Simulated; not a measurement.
# Mg2Na2As2, r2SCAN: a self-consistent calculation at fixed positions

Program: an electronic-structure code (development build), plane waves with its own PAW datasets. The cell is a known structure type with other elements put in, at an estimated volume. It was generated, and needn't be a real material.

## Input

Lengths are in Å, energies in eV and positions fractional. Keys for the starting density, mixing and convergence are left out.

```yaml
crystal:
  lattice:
    - [4.472249, 0.0, 0.0]
    - [0.0, 4.472249, 0.0]
    - [0.0, 0.0, 7.343215]
  atoms:
    - { symbol: Mg, position: [0.0, 0.0, 0.0] }
    - { symbol: Mg, position: [0.5, 0.5, 0.0] }
    - { symbol: Na, position: [0.5, 0.0, 0.63839] }
    - { symbol: Na, position: [0.0, 0.5, 0.36161] }
    - { symbol: As, position: [0.5, 0.0, 0.22429] }
    - { symbol: As, position: [0.0, 0.5, 0.77571] }
kpoints:
  mp_grid: { grid: [4, 4, 3], shift: [0.0, 0.0, 0.5] }
magnetization:
  spin_polarized: false
scf:
  occupations: { method: fermi_dirac }
  lower_state_search: "off"
hamiltonian:
  pseudopotentials: { kind: paw }
  xc: r2scan
basis:
  ecutwfc: 500
```

## Result

- Free energy: -16563.7639 eV per cell, -2760.6273 eV per atom (its zero depends on the PAW datasets)
- Energy extrapolated to zero smearing: -16563.7638 eV per cell
- Valence electrons: 68
- k-points at the start of the run: 12
- Spin: not polarised

Electrons near each atom are the smooth valence density's integral over a sphere (radii in Å: Mg 1.40, Na 1.40, As 1.40). The spheres may overlap, only waves up to 11 Å⁻¹ are summed, and the values aren't ionic charges.

| Atom | Electrons |
|---|---|
| Mg 1 | 8.90 |
| Mg 2 | 8.90 |
| Na 3 | 8.19 |
| Na 4 | 8.19 |
| As 5 | 14.08 |
| As 6 | 14.08 |

Long-wave Fourier components of the smooth valence density, as its integral over the cell times exp(-iG·r), in electrons:

| h k l | d, Å | Re | Im |
|---|---|---|---|
| 0 0 1 | 7.343 | 12.1 | 0.00 |
| 0 1 1 | 3.820 | 0.00 | -12.0 |
| 0 1 -1 | 3.820 | 0.00 | 12.0 |
| 1 0 1 | 3.820 | 0.00 | 12.0 |
| 1 0 -1 | 3.820 | 0.00 | -12.0 |
| 0 0 2 | 3.672 | -8.78 | 0.00 |
| 1 1 0 | 3.162 | -20.0 | 0.00 |
| 1 -1 0 | 3.162 | -20.0 | 0.00 |
| 1 1 1 | 2.905 | 19.2 | 0.00 |
| 1 1 -1 | 2.905 | 19.2 | 0.00 |
| 1 -1 1 | 2.905 | 19.2 | 0.00 |
| 1 -1 -1 | 2.905 | 19.2 | 0.00 |
| 0 1 2 | 2.838 | 0.00 | -19.1 |
| 0 1 -2 | 2.838 | 0.00 | 19.1 |

This state isn't known to be the ground state.
